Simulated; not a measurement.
# Ba2Pt, HSE06: a self-consistent calculation at fixed positions

Program: an electronic-structure code (development build), plane waves with its own PAW datasets. The cell is a known structure type with other elements put in, at an estimated volume. It was generated, and needn't be a real material.

## Input

Lengths are in Å, energies in eV and positions fractional. Keys for the starting density, mixing and convergence are left out.

```yaml
crystal:
  lattice:
    - [0.0, 4.051437, 0.0]
    - [4.051437, 0.0, 0.0]
    - [2.025719, 2.025719, -7.326349]
  atoms:
    - { symbol: Ba, position: [0.37, 0.37, 0.26] }
    - { symbol: Ba, position: [0.63, 0.63, 0.74] }
    - { symbol: Pt, position: [0.0, 0.0, 0.0] }
kpoints:
  mp_grid: { grid: [3, 3, 2], shift: [0, 0, 0] }
magnetization:
  spin_polarized: false
scf:
  occupations: { method: fermi_dirac, width: 0.0762 }
hamiltonian:
  pseudopotentials: { kind: paw }
  xc: hse06
basis:
  ecutwfc: 420
```

## Result

The hybrid ran on the mesh above. Its free energy and density were then corrected to a 5×5×3 mesh, by adding the change that a PBE run showed between the two meshes.

- Free energy: -24435.3817 eV per cell, -8145.1272 eV per atom (its zero depends on the PAW datasets)
- Valence electrons: 38
- k-points at the start of the run: 8
- Spin: not polarised

Electrons near each atom are the smooth valence density's integral over a sphere (radii in Å: Ba 1.40, Pt 1.40). The spheres may overlap, only waves up to 11 Å⁻¹ are summed, and the values aren't ionic charges.

| Atom | Electrons |
|---|---|
| Ba 1 | 7.34 |
| Ba 2 | 7.34 |
| Pt 3 | 16.88 |

Long-wave Fourier components of the smooth valence density, as the integral over the cell of the density times exp(-iG·r), in electrons:

| h k l | d, Å | Re | Im |
|---|---|---|---|
| 0 0 1 | 7.326 | 15.6 | 0.00 |
| 0 1 0 | 3.905 | 6.59 | 0.00 |
| 0 1 1 | 3.905 | 6.58 | 0.00 |
| 1 0 0 | 3.905 | 6.59 | 0.00 |
| 1 0 1 | 3.905 | 6.58 | 0.00 |
| 0 0 2 | 3.663 | 3.68 | 0.00 |
| 0 1 2 | 3.118 | 16.9 | 0.00 |
| 0 1 -1 | 3.118 | 16.9 | 0.00 |
| 1 0 2 | 3.118 | 16.9 | 0.00 |
| 1 0 -1 | 3.118 | 16.9 | 0.00 |
| 1 -1 0 | 2.865 | 16.7 | 0.00 |
| 1 1 1 | 2.865 | 16.8 | 0.00 |
| 1 -1 1 | 2.668 | 9.20 | 0.00 |
| 1 -1 -1 | 2.668 | 9.20 | 0.00 |

This state isn't known to be the ground state.
